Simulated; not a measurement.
# IYbBi2Pt4, r2SCAN: a self-consistent calculation at fixed positions

Program: an electronic-structure code (development build), plane waves with its own PAW datasets. The cell is a known structure type with other elements put in, at an estimated volume. It was generated, and needn't be a real material.

## Input

Lengths are in Å, energies in eV and positions fractional. Keys for the starting density, mixing and convergence are left out.

```yaml
crystal:
  lattice:
    - [4.159407, 0.0, 0.0]
    - [0.0, 4.159407, 0.0]
    - [0.0, 0.0, 10.248778]
  atoms:
    - { symbol: I, position: [0.0, 0.0, 0.5] }
    - { symbol: Yb, position: [0.0, 0.0, 0.0] }
    - { symbol: Bi, position: [0.5, 0.5, 0.7429] }
    - { symbol: Bi, position: [0.5, 0.5, 0.2571] }
    - { symbol: Pt, position: [0.5, 0.0, 0.862] }
    - { symbol: Pt, position: [0.0, 0.5, 0.862] }
    - { symbol: Pt, position: [0.5, 0.0, 0.138] }
    - { symbol: Pt, position: [0.0, 0.5, 0.138] }
kpoints:
  mp_grid: { grid: [4, 4, 2], shift: [0.0, 0.0, 0.0] }
magnetization:
  spin_polarized: false
scf:
  occupations: { method: fermi_dirac }
  lower_state_search: standard
hamiltonian:
  pseudopotentials: { kind: paw }
  xc: r2scan
basis:
  ecutwfc: 500
```

## Result

- Free energy: -96297.5936 eV per cell, -12037.1992 eV per atom (its zero depends on the PAW datasets)
- Energy extrapolated to zero smearing: -96297.5070 eV per cell
- Valence electrons: 143
- k-points at the start of the run: 12
- Spin: not polarised

Electrons near each atom are the smooth valence density's integral over a sphere (radii in Å: I 1.40, Yb 1.40, Bi 1.40, Pt 1.40). The spheres may overlap, only waves up to 11 Å⁻¹ are summed, and the values aren't ionic charges.

| Atom | Electrons |
|---|---|
| I 1 | 15.05 |
| Yb 2 | 23.18 |
| Bi 3 | 13.48 |
| Bi 4 | 13.48 |
| Pt 5 | 17.59 |
| Pt 6 | 17.59 |
| Pt 7 | 17.59 |
| Pt 8 | 17.59 |

Long-wave Fourier components of the smooth valence density, as its integral over the cell times exp(-iG·r), in electrons:

| h k l | d, Å | Re | Im |
|---|---|---|---|
| 0 0 1 | 10.249 | 50.0 | 0.00 |
| 0 0 2 | 5.124 | 1.76 | 0.00 |
| 0 1 0 | 4.159 | 11.4 | 0.00 |
| 1 0 0 | 4.159 | 11.4 | 0.00 |
| 0 1 1 | 3.854 | 7.42 | 0.00 |
| 0 1 -1 | 3.854 | 7.42 | 0.00 |
| 1 0 1 | 3.854 | 7.42 | 0.00 |
| 1 0 -1 | 3.854 | 7.42 | 0.00 |
| 0 0 3 | 3.416 | -32.8 | 0.00 |
| 0 1 2 | 3.229 | 44.8 | 0.00 |
| 0 1 -2 | 3.229 | 44.8 | 0.00 |
| 1 0 2 | 3.229 | 44.8 | 0.00 |
| 1 0 -2 | 3.229 | 44.8 | 0.00 |
| 1 1 0 | 2.941 | -1.20 | 0.00 |

This state isn't known to be the ground state.
